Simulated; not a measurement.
# Cu6P2, BLYP +U: a self-consistent calculation at fixed positions

Program: an electronic-structure code (development build), plane waves with its own PAW datasets. The cell matches entry 1528021 of the Crystallography Open Database, at 1.027 times its volume per atom.

## Input

Lengths are in Å, energies in eV and positions fractional. Keys for the starting density, mixing and convergence are left out.

```yaml
crystal:
  lattice:
    - [4.1281928, 0.0, 0.0]
    - [-2.0640964, 3.57512392, 0.0]
    - [0.0, 0.0, 7.24955852]
  atoms:
    - { symbol: Cu, position: [0.0, 0.0, 0.2] }
    - { symbol: Cu, position: [0.0, 0.0, 0.8] }
    - { symbol: P, position: [0.3333, 0.6667, 0.29] }
    - { symbol: P, position: [0.6667, 0.3333, 0.71] }
    - { symbol: Cu, position: [0.3333, 0.6667, 0.58] }
    - { symbol: Cu, position: [0.6667, 0.3333, 0.42] }
    - { symbol: Cu, position: [0.3333, 0.6667, 0.96] }
    - { symbol: Cu, position: [0.6667, 0.3333, 0.04] }
kpoints:
  mp_grid: { grid: [5, 5, 3], shift: [0.0, 0.0, 0.5] }
magnetization:
  spin_polarized: true
scf:
  occupations: { method: fermi_dirac }
hamiltonian:
  pseudopotentials: { kind: paw }
  xc: blyp
  hubbard:
    projectors: all-electron-ortho-atomic
    sites: [{ species: Cu, l: d, u: 7.45, j: 0.58 }]
basis:
  ecutwfc: 420
```

## Result

- Free energy: -41319.9511 eV per cell, -5164.9939 eV per atom (its zero depends on the PAW datasets)
- Energy extrapolated to zero smearing: -41319.9165 eV per cell
- Valence electrons: 124
- k-points at the start of the run: 24
- Spin: collinear, with every site's spin moment under 0.01 μB

Electrons near each atom are the smooth valence density's integral over a sphere (radii in Å: Cu 1.40, P 1.39). The spheres may overlap, only waves up to 11 Å⁻¹ are summed, and the values aren't ionic charges.

| Atom | Electrons |
|---|---|
| Cu 1 | 18.64 |
| Cu 2 | 18.64 |
| P 3 | 4.89 |
| P 4 | 4.89 |
| Cu 5 | 18.86 |
| Cu 6 | 18.86 |
| Cu 7 | 18.66 |
| Cu 8 | 18.66 |

Long-wave Fourier components of the smooth valence density, as its integral over the cell times exp(-iG·r), in electrons:

| h k l | d, Å | Re | Im |
|---|---|---|---|
| 0 0 1 | 7.250 | 12.4 | 0.00 |
| 0 0 2 | 3.625 | 14.7 | 0.00 |
| 0 1 0 | 3.575 | -2.42 | 0.00 |
| 1 0 0 | 3.575 | -2.42 | 0.00 |
| 1 -1 0 | 3.575 | -2.45 | 0.00 |
| 0 1 1 | 3.206 | -7.13 | 0.00 |
| 0 1 -1 | 3.206 | 24.0 | 0.00 |
| 1 0 1 | 3.206 | 24.0 | 0.00 |
| 1 0 -1 | 3.206 | -7.13 | 0.00 |
| 1 -1 1 | 3.206 | -7.13 | 0.00 |
| 1 -1 -1 | 3.206 | 24.0 | 0.00 |
| 0 1 2 | 2.545 | -32.3 | 0.00 |
| 0 1 -2 | 2.545 | -47.3 | 0.00 |
| 1 0 2 | 2.545 | -47.3 | 0.00 |

This state isn't known to be the ground state.
